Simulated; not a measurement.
# AsP, LDA with spin-orbit coupling: a self-consistent calculation at fixed positions

Program: an electronic-structure code (development build), plane waves with its own PAW datasets. The cell is a known structure type with other elements put in, then strained and with its atoms displaced. It was generated, and needn't be a real material.

## Input

Lengths are in Å, energies in eV and positions fractional. Keys for the starting density, mixing and convergence are left out.

```yaml
crystal:
  lattice:
    - [1.860114, 3.231671, -0.001818]
    - [-1.861306, 3.232359, -0.001656]
    - [0.000252, -2.156476, 3.346833]
  atoms:
    - { symbol: As, position: [0.035525, 0.961639, 0.954761] }
    - { symbol: P, position: [0.446565, 0.481471, 0.481481] }
kpoints:
  mp_grid: { grid: [6, 6, 5], shift: [0.0, 0.0, 0.0] }
magnetization:
  noncollinear: true
  spin_orbit: true
scf:
  occupations: { method: fermi_dirac }
hamiltonian:
  pseudopotentials: { kind: paw_fr }
  xc: lda
basis:
  ecutwfc: 420
```

## Result

- Free energy: -5499.4117 eV per cell, -2749.7058 eV per atom (its zero depends on the PAW datasets)
- Energy extrapolated to zero smearing: -5499.4054 eV per cell
- Valence electrons: 20
- k-points at the start of the run: 92
- Spin: spinor wavefunctions, with every site's spin moment under 0.01 μB

Electrons near each atom are the smooth valence density's integral over a sphere (radii in Å: As 1.40, P 1.39). The spheres may overlap, only waves up to 11 Å⁻¹ are summed, and the values aren't ionic charges.

| Atom | Electrons |
|---|---|
| As 1 | 13.90 |
| P 2 | 4.29 |

Long-wave Fourier components of the smooth valence density, as its integral over the cell times exp(-iG·r), in electrons:

| h k l | d, Å | Re | Im |
|---|---|---|---|
| 0 0 1 | 3.346 | 8.12 | 2.75 |
| 1 1 -1 | 3.077 | 8.09 | -3.25 |
| 0 1 0 | 3.071 | 8.06 | 2.22 |
| 1 0 0 | 3.070 | 8.19 | -2.82 |
| 1 1 0 | 2.716 | 10.5 | 0.75 |
| 0 1 -1 | 2.714 | 10.6 | -0.40 |
| 1 0 -1 | 2.714 | 9.47 | -4.23 |
| 1 1 -2 | 1.983 | 6.32 | -3.64 |
| 0 1 1 | 1.980 | 6.40 | 3.61 |
| 1 0 1 | 1.980 | 7.33 | 0.56 |
| 1 2 -1 | 1.865 | 6.77 | -0.11 |
| 2 1 -1 | 1.864 | 5.94 | -3.03 |
| 1 -1 0 | 1.861 | 6.05 | -2.93 |
| 0 1 -2 | 1.705 | 5.72 | -1.95 |

This state isn't known to be the ground state.
